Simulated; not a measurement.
# AsSNi3, r2SCAN: a self-consistent calculation at fixed positions

Program: an electronic-structure code (development build), plane waves with its own PAW datasets. The system is an isolated atom, molecule or cluster in a periodic box.

## Input

Lengths are in Å, energies in eV and positions fractional. Keys for the starting density, mixing and convergence are left out.

```yaml
crystal:
  lattice:
    - [13.758992, 0.0, 0.0]
    - [0.0, 14.186279, 0.0]
    - [0.0, 0.0, 13.323675]
  atoms:
    - { symbol: As, position: [0.53518615, 0.51308464, 0.459356408] }
    - { symbol: S, position: [0.523691244, 0.546146895, 0.610860273] }
    - { symbol: Ni, position: [0.623172156, 0.365477903, 0.468224026] }
    - { symbol: Ni, position: [0.618955976, 0.634522097, 0.389139727] }
    - { symbol: Ni, position: [0.376827844, 0.50165366, 0.406747118] }
kpoints:
  mp_grid: { grid: [1, 1, 1], shift: [0.0, 0.0, 0.0] }
magnetization:
  spin_polarized: false
scf:
  occupations: { method: fermi_dirac }
  lower_state_search: "off"
hamiltonian:
  pseudopotentials: { kind: paw }
  xc: r2scan
basis:
  ecutwfc: 500
```

## Result

- Free energy: -23294.5152 eV per cell, -4658.9030 eV per atom (its zero depends on the PAW datasets)
- Energy extrapolated to zero smearing: -23294.2198 eV per cell
- Valence electrons: 75
- k-points at the start of the run: 1
- Spin: not polarised

Electrons near each atom are the smooth valence density's integral over a sphere (radii in Å: As 1.40, S 1.32, Ni 1.38). The spheres may overlap, only waves up to 11 Å⁻¹ are summed, and the values aren't ionic charges.

| Atom | Electrons |
|---|---|
| As 1 | 14.42 |
| S 2 | 5.30 |
| Ni 3 | 17.02 |
| Ni 4 | 17.14 |
| Ni 5 | 17.12 |

Long-wave Fourier components of the smooth valence density, as its integral over the cell times exp(-iG·r), in electrons:

| h k l | d, Å | Re | Im |
|---|---|---|---|
| 0 1 0 | 14.186 | -61.6 | 3.11 |
| 1 0 0 | 13.759 | -58.5 | 16.1 |
| 0 0 1 | 13.324 | -64.2 | -24.4 |
| 1 1 0 | 9.877 | 48.6 | -11.0 |
| 1 -1 0 | 9.877 | 48.8 | -4.68 |
| 0 1 1 | 9.712 | 57.7 | 19.6 |
| 0 1 -1 | 9.712 | 47.6 | -19.2 |
| 1 0 1 | 9.572 | 53.7 | 2.94 |
| 1 0 -1 | 9.572 | 46.7 | -31.9 |
| 1 1 1 | 7.934 | -47.4 | -2.28 |
| 1 1 -1 | 7.934 | -39.8 | 18.3 |
| 1 -1 1 | 7.934 | -36.8 | -10.7 |
| 1 -1 -1 | 7.934 | -43.4 | 24.2 |
| 0 2 0 | 7.093 | 31.1 | -5.52 |

This state isn't known to be the ground state.
